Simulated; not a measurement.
# Ca7F16, r2SCAN: a self-consistent calculation at fixed positions

Program: an electronic-structure code (development build), plane waves with its own PAW datasets. The cell is a crystal's, with a point defect. It was generated, and needn't be a real material.

## Input

Lengths are in Å, energies in eV and positions fractional. Keys for the starting density, mixing and convergence are left out.

```yaml
crystal:
  lattice:
    - [0.0, 5.42618451, 5.42618451]
    - [5.42618451, 0.0, 5.42618451]
    - [5.42618451, 5.42618451, 0.0]
  atoms:
    - { symbol: Ca, position: [0.0, 0.0, 0.5] }
    - { symbol: Ca, position: [0.0, 0.5, 0.0] }
    - { symbol: Ca, position: [0.0, 0.5, 0.5] }
    - { symbol: Ca, position: [0.5, 0.0, 0.0] }
    - { symbol: Ca, position: [0.5, 0.0, 0.5] }
    - { symbol: Ca, position: [0.5, 0.5, 0.0] }
    - { symbol: Ca, position: [0.5, 0.5, 0.5] }
    - { symbol: F, position: [0.127340551, 0.127340551, 0.127340551], spin: 0.25 }
    - { symbol: F, position: [0.127340551, 0.127340551, 0.617978347], spin: 0.25 }
    - { symbol: F, position: [0.127340551, 0.617978347, 0.127340551], spin: 0.25 }
    - { symbol: F, position: [0.125, 0.625, 0.625] }
    - { symbol: F, position: [0.617978347, 0.127340551, 0.127340551], spin: 0.25 }
    - { symbol: F, position: [0.625, 0.125, 0.625] }
    - { symbol: F, position: [0.625, 0.625, 0.125] }
    - { symbol: F, position: [0.625, 0.625, 0.625] }
    - { symbol: F, position: [0.375, 0.375, 0.375] }
    - { symbol: F, position: [0.375, 0.375, 0.875] }
    - { symbol: F, position: [0.375, 0.875, 0.375] }
    - { symbol: F, position: [0.382021653, 0.872659449, 0.872659449], spin: 0.25 }
    - { symbol: F, position: [0.875, 0.375, 0.375] }
    - { symbol: F, position: [0.872659449, 0.382021653, 0.872659449], spin: 0.25 }
    - { symbol: F, position: [0.872659449, 0.872659449, 0.382021653], spin: 0.25 }
    - { symbol: F, position: [0.872659449, 0.872659449, 0.872659449], spin: 0.25 }
kpoints:
  mp_grid: { grid: [3, 3, 3], shift: [0.0, 0.0, 0.0] }
magnetization:
  spin_polarized: true
scf:
  occupations: { method: fermi_dirac, width: 0.047 }
hamiltonian:
  pseudopotentials: { kind: paw }
  xc: r2scan
basis:
  ecutwfc: 500
```

## Result

- Free energy: -25748.0255 eV per cell, -1119.4794 eV per atom (its zero depends on the PAW datasets)
- Energy extrapolated to zero smearing: -25747.9737 eV per cell
- Valence electrons: 182
- k-points at the start of the run: 4
- Spin: collinear
- Total spin moment of the cell: about 2.0 μB

Electrons near each atom are the smooth valence density's integral over a sphere (radii in Å: Ca 1.40, F 0.96). The spheres may overlap, only waves up to 11 Å⁻¹ are summed, and the values aren't ionic charges. The spin moments are the program's own, from other spheres that don't overlap.

| Atom | Electrons | Spin moment, μB |
|---|---|---|
| Ca 1 | 8.52 | 0.00 |
| Ca 2 | 8.52 | 0.00 |
| Ca 3 | 8.52 | 0.00 |
| Ca 4 | 8.52 | 0.00 |
| Ca 5 | 8.52 | 0.00 |
| Ca 6 | 8.52 | 0.00 |
| Ca 7 | 8.51 | 0.00 |
| F 8 | 6.66 | 0.22 |
| F 9 | 6.66 | 0.22 |
| F 10 | 6.66 | 0.22 |
| F 11 | 6.76 | 0.04 |
| F 12 | 6.66 | 0.22 |
| F 13 | 6.76 | 0.04 |
| F 14 | 6.76 | 0.04 |
| F 15 | 6.76 | 0.04 |
| F 16 | 6.76 | 0.04 |
| F 17 | 6.76 | 0.04 |
| F 18 | 6.76 | 0.04 |
| F 19 | 6.66 | 0.22 |
| F 20 | 6.76 | 0.04 |
| F 21 | 6.66 | 0.22 |
| F 22 | 6.66 | 0.22 |
| F 23 | 6.66 | 0.22 |

Long-wave Fourier components of the smooth valence density, as its integral over the cell times exp(-iG·r), in electrons:

| h k l | d, Å | Re | Im |
|---|---|---|---|
| 0 0 1 | 6.266 | -9.06 | 0.00 |
| 0 1 0 | 6.266 | -9.06 | 0.00 |
| 1 0 0 | 6.266 | -9.06 | 0.00 |
| 1 1 1 | 6.266 | -9.06 | 0.00 |
| 0 1 1 | 5.426 | -9.34 | 0.00 |
| 1 0 1 | 5.426 | -9.34 | 0.00 |
| 1 1 0 | 5.426 | -9.34 | 0.00 |
| 0 1 -1 | 3.837 | -6.62 | 0.00 |
| 1 0 -1 | 3.837 | -6.62 | 0.00 |
| 1 1 2 | 3.837 | -6.62 | 0.00 |
| 1 2 1 | 3.837 | -6.62 | 0.00 |
| 1 -1 0 | 3.837 | -6.62 | 0.00 |
| 2 1 1 | 3.837 | -6.62 | 0.00 |
| 0 1 2 | 3.272 | -6.08 | 0.00 |

This state isn't known to be the ground state.
